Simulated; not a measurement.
# Bi2S2I2, PBE: a self-consistent calculation at fixed positions

Program: an electronic-structure code (development build), plane waves with its own PAW datasets. The cell is a known structure type with other elements put in, then strained and with its atoms displaced. It was generated, and needn't be a real material.

## Input

Lengths are in Å, energies in eV and positions fractional. Keys for the starting density, mixing and convergence are left out.

```yaml
crystal:
  lattice:
    - [4.227399, -0.005933, -0.000359]
    - [-0.005933, 4.22914, -0.004437]
    - [-0.000823, -0.010171, 9.668294]
  atoms:
    - { symbol: Bi, position: [0.26808, 0.266508, 0.124077] }
    - { symbol: Bi, position: [0.738739, 0.690226, 0.851707] }
    - { symbol: S, position: [0.27482, 0.734639, 0.990248] }
    - { symbol: S, position: [0.718151, 0.240716, 0.998083] }
    - { symbol: I, position: [0.222247, 0.253385, 0.66471] }
    - { symbol: I, position: [0.77111, 0.740841, 0.327777] }
kpoints:
  mp_grid: { grid: [4, 4, 2], shift: [0.5, 0.5, 0.0] }
magnetization:
  spin_polarized: false
scf:
  occupations: { method: fermi_dirac }
  lower_state_search: "off"
hamiltonian:
  pseudopotentials: { kind: paw }
  xc: pbe
basis:
  ecutwfc: 420
```

## Result

- Free energy: -41621.5485 eV per cell, -6936.9247 eV per atom (its zero depends on the PAW datasets)
- Energy extrapolated to zero smearing: -41621.5479 eV per cell
- Valence electrons: 76
- k-points at the start of the run: 16
- Spin: not polarised

Electrons near each atom are the smooth valence density's integral over a sphere (radii in Å: Bi 1.40, S 1.32, I 1.40). The spheres may overlap, only waves up to 11 Å⁻¹ are summed, and the values aren't ionic charges.

| Atom | Electrons |
|---|---|
| Bi 1 | 13.05 |
| Bi 2 | 12.93 |
| S 3 | 5.78 |
| S 4 | 5.84 |
| I 5 | 15.06 |
| I 6 | 15.05 |

Long-wave Fourier components of the smooth valence density, as its integral over the cell times exp(-iG·r), in electrons:

| h k l | d, Å | Re | Im |
|---|---|---|---|
| 0 0 1 | 9.668 | 13.4 | 1.38 |
| 0 0 2 | 4.834 | -8.58 | -0.47 |
| 0 1 0 | 4.229 | -6.06 | -0.69 |
| 1 0 0 | 4.227 | 0.61 | 0.09 |
| 0 1 -1 | 3.878 | -9.46 | 0.78 |
| 1 0 -1 | 3.874 | -10.9 | -1.23 |
| 1 0 1 | 3.873 | 2.20 | -0.09 |
| 0 1 1 | 3.872 | 4.38 | -2.80 |
| 0 0 3 | 3.223 | 13.5 | -1.04 |
| 0 1 -2 | 3.186 | 35.3 | -0.82 |
| 1 0 -2 | 3.183 | 31.2 | -3.19 |
| 1 0 2 | 3.182 | -36.4 | -3.52 |
| 0 1 2 | 3.180 | -32.9 | -5.58 |
| 1 -1 0 | 2.994 | 29.8 | -2.07 |

This state isn't known to be the ground state.
